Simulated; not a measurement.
# Nb4Ni4Ge4, a composed functional: a self-consistent calculation at fixed positions

Program: an electronic-structure code (development build), plane waves with its own PAW datasets. The cell is strained, with displaced atoms. It was generated, and needn't be a real material.

## Input

Lengths are in Å, energies in eV and positions fractional. Keys for the starting density, mixing and convergence are left out.

```yaml
crystal:
  lattice:
    - [6.334278, -0.088138, 0.195462]
    - [-0.05263, 3.720831, 0.155572]
    - [0.223527, 0.297937, 7.317661]
  atoms:
    - { symbol: Nb, position: [0.003961, 0.181015, 0.68366] }
    - { symbol: Nb, position: [0.431493, 0.673935, 0.17898] }
    - { symbol: Nb, position: [0.553802, 0.271718, 0.818482] }
    - { symbol: Nb, position: [0.963413, 0.814616, 0.314351] }
    - { symbol: Ni, position: [0.185118, 0.21999, 0.085152] }
    - { symbol: Ni, position: [0.345512, 0.732683, 0.590012] }
    - { symbol: Ni, position: [0.671155, 0.24076, 0.399899] }
    - { symbol: Ni, position: [0.7909, 0.759966, 0.916317] }
    - { symbol: Ge, position: [0.290762, 0.261952, 0.428729] }
    - { symbol: Ge, position: [0.269019, 0.748092, 0.896383] }
    - { symbol: Ge, position: [0.746609, 0.254968, 0.132634] }
    - { symbol: Ge, position: [0.73216, 0.765131, 0.639611] }
kpoints:
  mp_grid: { grid: [3, 5, 3], shift: [0.0, 0.5, 0.5] }
magnetization:
  spin_polarized: true
scf:
  occupations: { method: gaussian, width: 0.09 }
hamiltonian:
  pseudopotentials: { kind: paw }
  xc: { exchange: pbe, correlation: lyp }
basis:
  ecutwfc: 420
```

## Result

- Free energy: -58739.5455 eV per cell, -4894.9621 eV per atom (its zero depends on the PAW datasets)
- Energy extrapolated to zero smearing: -58739.5307 eV per cell
- Valence electrons: 180
- k-points at the start of the run: 23
- Spin: collinear, with every site's spin moment under 0.01 μB

Electrons near each atom are the smooth valence density's integral over a sphere (radii in Å: Nb 1.40, Ni 1.38, Ge 1.40). The spheres may overlap, only waves up to 11 Å⁻¹ are summed, and the values aren't ionic charges.

| Atom | Electrons |
|---|---|
| Nb 1 | 11.51 |
| Nb 2 | 11.65 |
| Nb 3 | 11.71 |
| Nb 4 | 11.37 |
| Ni 5 | 18.05 |
| Ni 6 | 18.15 |
| Ni 7 | 18.31 |
| Ni 8 | 18.34 |
| Ge 9 | 13.70 |
| Ge 10 | 13.62 |
| Ge 11 | 13.90 |
| Ge 12 | 14.06 |

Long-wave Fourier components of the smooth valence density, as the integral over the cell of the density times exp(-iG·r), in electrons:

| h k l | d, Å | Re | Im |
|---|---|---|---|
| 0 0 1 | 7.288 | 0.87 | 1.61 |
| 1 0 0 | 6.323 | -11.6 | 3.47 |
| 1 0 1 | 4.933 | 6.87 | -1.39 |
| 1 0 -1 | 4.633 | 11.9 | 2.83 |
| 0 1 0 | 3.710 | 4.53 | -0.64 |
| 0 0 2 | 3.644 | 10.2 | -2.30 |
| 0 1 1 | 3.424 | -32.1 | 5.14 |
| 1 0 2 | 3.247 | -17.9 | -16.2 |
| 1 -1 0 | 3.245 | 10.5 | 5.52 |
| 0 1 -1 | 3.200 | 30.1 | 2.20 |
| 2 0 0 | 3.162 | -49.0 | 6.49 |
| 1 1 0 | 3.156 | 13.2 | 1.70 |
| 1 0 -2 | 3.074 | 10.1 | -9.54 |
| 1 1 1 | 3.011 | -3.43 | -12.9 |

This state isn't known to be the ground state.
